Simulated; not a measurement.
# ReCa, r2SCAN: a self-consistent calculation at fixed positions

Program: an electronic-structure code (development build), plane waves with its own PAW datasets. The cell is a known structure type with other elements put in, then strained and with its atoms displaced. It was generated, and needn't be a real material.

## Input

Lengths are in Å, energies in eV and positions fractional. Keys for the starting density, mixing and convergence are left out.

```yaml
crystal:
  lattice:
    - [3.620859, -0.000514, 0.005917]
    - [-0.000514, 3.623161, -0.000374]
    - [0.005917, -0.000374, 3.626213]
  atoms:
    - { symbol: Re, position: [0.019948, 0.992806, 0.996968] }
    - { symbol: Ca, position: [0.500964, 0.499815, 0.490685] }
kpoints:
  mp_grid: { grid: [5, 5, 5], shift: [0.0, 0.5, 0.0] }
magnetization:
  spin_polarized: false
scf:
  occupations: { method: fermi_dirac }
  lower_state_search: "off"
hamiltonian:
  pseudopotentials: { kind: paw }
  xc: r2scan
basis:
  ecutwfc: 500
```

## Result

- Free energy: -12699.0677 eV per cell, -6349.5338 eV per atom (its zero depends on the PAW datasets)
- Energy extrapolated to zero smearing: -12698.9921 eV per cell
- Valence electrons: 25
- k-points at the start of the run: 63
- Spin: not polarised

Electrons near each atom are the smooth valence density's integral over a sphere (radii in Å: Re 1.40, Ca 1.40). The spheres may overlap, only waves up to 11 Å⁻¹ are summed, and the values aren't ionic charges.

| Atom | Electrons |
|---|---|
| Re 1 | 13.26 |
| Ca 2 | 8.58 |

Long-wave Fourier components of the smooth valence density, as its integral over the cell times exp(-iG·r), in electrons:

| h k l | d, Å | Re | Im |
|---|---|---|---|
| 0 0 1 | 3.626 | 3.33 | -0.20 |
| 0 1 0 | 3.623 | 3.24 | 0.44 |
| 1 0 0 | 3.621 | 3.24 | -1.20 |
| 1 0 1 | 2.566 | 11.6 | -0.47 |
| 0 1 -1 | 2.563 | 11.6 | -0.10 |
| 0 1 1 | 2.563 | 11.6 | 0.72 |
| 1 -1 0 | 2.562 | 11.5 | -1.18 |
| 1 1 0 | 2.561 | 11.6 | -0.57 |
| 1 0 -1 | 2.558 | 11.6 | -1.29 |
| 1 -1 1 | 2.095 | 1.07 | -0.94 |
| 1 1 1 | 2.094 | 1.11 | -0.51 |
| 1 -1 -1 | 2.090 | 1.03 | -0.68 |
| 1 1 -1 | 2.090 | 1.09 | -0.24 |
| 0 0 2 | 1.813 | 6.77 | 0.50 |

This state isn't known to be the ground state.
